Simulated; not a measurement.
# Ni2MnIn, HSE06: a self-consistent calculation at fixed positions

Program: an electronic-structure code (development build), plane waves with its own PAW datasets. The cell is a known structure type with other elements put in, at an estimated volume. It was generated, and needn't be a real material.

## Input

Lengths are in Å, energies in eV and positions fractional. Keys for the starting density, mixing and convergence are left out.

```yaml
crystal:
  lattice:
    - [0.0, 2.999768, 2.999768]
    - [2.999768, 0.0, 2.999768]
    - [2.999768, 2.999768, 0.0]
  atoms:
    - { symbol: Ni, position: [0.25, 0.25, 0.25], spin: 2.0 }
    - { symbol: Ni, position: [0.75, 0.75, 0.75], spin: 2.0 }
    - { symbol: Mn, position: [0.0, 0.0, 0.0], spin: 4.5 }
    - { symbol: In, position: [0.5, 0.5, 0.5] }
kpoints:
  mp_grid: { grid: [5, 5, 5], shift: [0, 0, 0] }
magnetization:
  spin_polarized: true
scf:
  occupations: { method: fermi_dirac, width: 0.0111 }
hamiltonian:
  pseudopotentials: { kind: paw }
  xc: hse06
basis:
  ecutwfc: 420
```

## Result

- Free energy: -21176.2894 eV per cell, -5294.0723 eV per atom (its zero depends on the PAW datasets)
- Energy extrapolated to zero smearing: -21176.2892 eV per cell
- Valence electrons: 64
- k-points at the start of the run: 10
- Spin: collinear
- Total spin moment of the cell: about 5.7 μB

Electrons near each atom are the smooth valence density's integral over a sphere (radii in Å: Ni 1.38, Mn 1.40, In 1.40). The spheres may overlap, only waves up to 11 Å⁻¹ are summed, and the values aren't ionic charges. The spin moments are the program's own, from other spheres that don't overlap.

| Atom | Electrons | Spin moment, μB |
|---|---|---|
| Ni 1 | 17.83 | 0.83 |
| Ni 2 | 17.83 | 0.83 |
| Mn 3 | 14.41 | 4.11 |
| In 4 | 11.92 | -0.03 |

Long-wave Fourier components of the smooth valence density, as its integral over the cell times exp(-iG·r), in electrons:

| h k l | d, Å | Re | Im |
|---|---|---|---|
| 0 0 1 | 3.464 | 2.70 | 0.00 |
| 0 1 0 | 3.464 | 2.70 | 0.00 |
| 1 0 0 | 3.464 | 2.70 | 0.00 |
| 1 1 1 | 3.464 | 2.70 | 0.00 |
| 0 1 1 | 3.000 | -9.40 | 0.00 |
| 1 0 1 | 3.000 | -9.38 | 0.00 |
| 1 1 0 | 3.000 | -9.40 | 0.00 |
| 0 1 -1 | 2.121 | 35.0 | 0.00 |
| 1 0 -1 | 2.121 | 35.1 | 0.00 |
| 1 1 2 | 2.121 | 35.0 | 0.00 |
| 1 2 1 | 2.121 | 35.1 | 0.00 |
| 1 -1 0 | 2.121 | 35.0 | 0.00 |
| 2 1 1 | 2.121 | 35.0 | 0.00 |
| 0 1 2 | 1.809 | 2.70 | 0.00 |

This state isn't known to be the ground state.
